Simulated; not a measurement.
# Te2Cu2Na2, PBEsol +U: a self-consistent calculation at fixed positions

Program: an electronic-structure code (development build), plane waves with its own PAW datasets. The cell is a crystal's, with a point defect. It was generated, and needn't be a real material.

## Input

Lengths are in Å, energies in eV and positions fractional. Keys for the starting density, mixing and convergence are left out.

```yaml
crystal:
  lattice:
    - [4.286583, -0.003562, 0.044245]
    - [-0.003562, 4.283604, 0.039616]
    - [0.071823, 0.064309, 6.947691]
  atoms:
    - { symbol: Te, position: [0.755097, 0.188134, 0.507007] }
    - { symbol: Cu, position: [0.266828, 0.743317, 0.503283] }
    - { symbol: Na, position: [0.233701, 0.258519, 0.173581] }
    - { symbol: Na, position: [0.79502, 0.743147, 0.798578] }
    - { symbol: Te, position: [0.257074, 0.258641, 0.739403] }
    - { symbol: Cu, position: [0.772054, 0.809201, 0.245868] }
kpoints:
  mp_grid: { grid: [4, 4, 3], shift: [0.0, 0.0, 0.5] }
magnetization:
  spin_polarized: false
scf:
  occupations: { method: fermi_dirac }
  lower_state_search: "off"
hamiltonian:
  pseudopotentials: { kind: paw }
  xc: pbesol
  hubbard:
    projectors: all-electron-ortho-atomic
    sites: [{ species: Cu, l: d, u_eff: 6.0 }]
basis:
  ecutwfc: 420
```

## Result

- Free energy: -29929.3625 eV per cell, -4988.2271 eV per atom (its zero depends on the PAW datasets)
- Energy extrapolated to zero smearing: -29929.3244 eV per cell
- Valence electrons: 88
- k-points at the start of the run: 26
- Spin: not polarised

Electrons near each atom are the smooth valence density's integral over a sphere (radii in Å: Te 1.40, Cu 1.40, Na 1.40). The spheres may overlap, only waves up to 11 Å⁻¹ are summed, and the values aren't ionic charges.

| Atom | Electrons |
|---|---|
| Te 1 | 14.32 |
| Cu 2 | 18.51 |
| Na 3 | 8.36 |
| Na 4 | 8.44 |
| Te 5 | 14.33 |
| Cu 6 | 18.42 |

Eigenvalues of the Hubbard occupation matrices (for one spin):

- Cu 2 3d: 0.99 0.99 0.99 0.99 0.99
- Cu 6 3d: 0.98 0.99 0.99 0.99 1.00

Long-wave Fourier components of the smooth valence density, as the integral over the cell of the density times exp(-iG·r), in electrons:

| h k l | d, Å | Re | Im |
|---|---|---|---|
| 0 0 1 | 6.946 | -26.3 | -2.29 |
| 1 0 0 | 4.286 | 3.27 | -0.37 |
| 0 1 0 | 4.283 | 8.50 | 8.94 |
| 1 0 1 | 3.682 | 15.9 | 3.24 |
| 0 1 1 | 3.676 | 9.06 | -11.9 |
| 0 1 -1 | 3.616 | -16.0 | 0.32 |
| 1 0 -1 | 3.614 | -11.1 | 6.12 |
| 0 0 2 | 3.473 | -9.81 | -5.52 |
| 1 -1 0 | 3.033 | 13.4 | 8.43 |
| 1 1 0 | 3.027 | -11.8 | 11.7 |
| 1 1 1 | 2.803 | -22.7 | 2.20 |
| 1 -1 1 | 2.781 | 32.2 | -11.1 |
| 1 -1 -1 | 2.778 | 20.6 | -0.32 |
| 1 1 -1 | 2.747 | -30.7 | -5.69 |

This state isn't known to be the ground state.
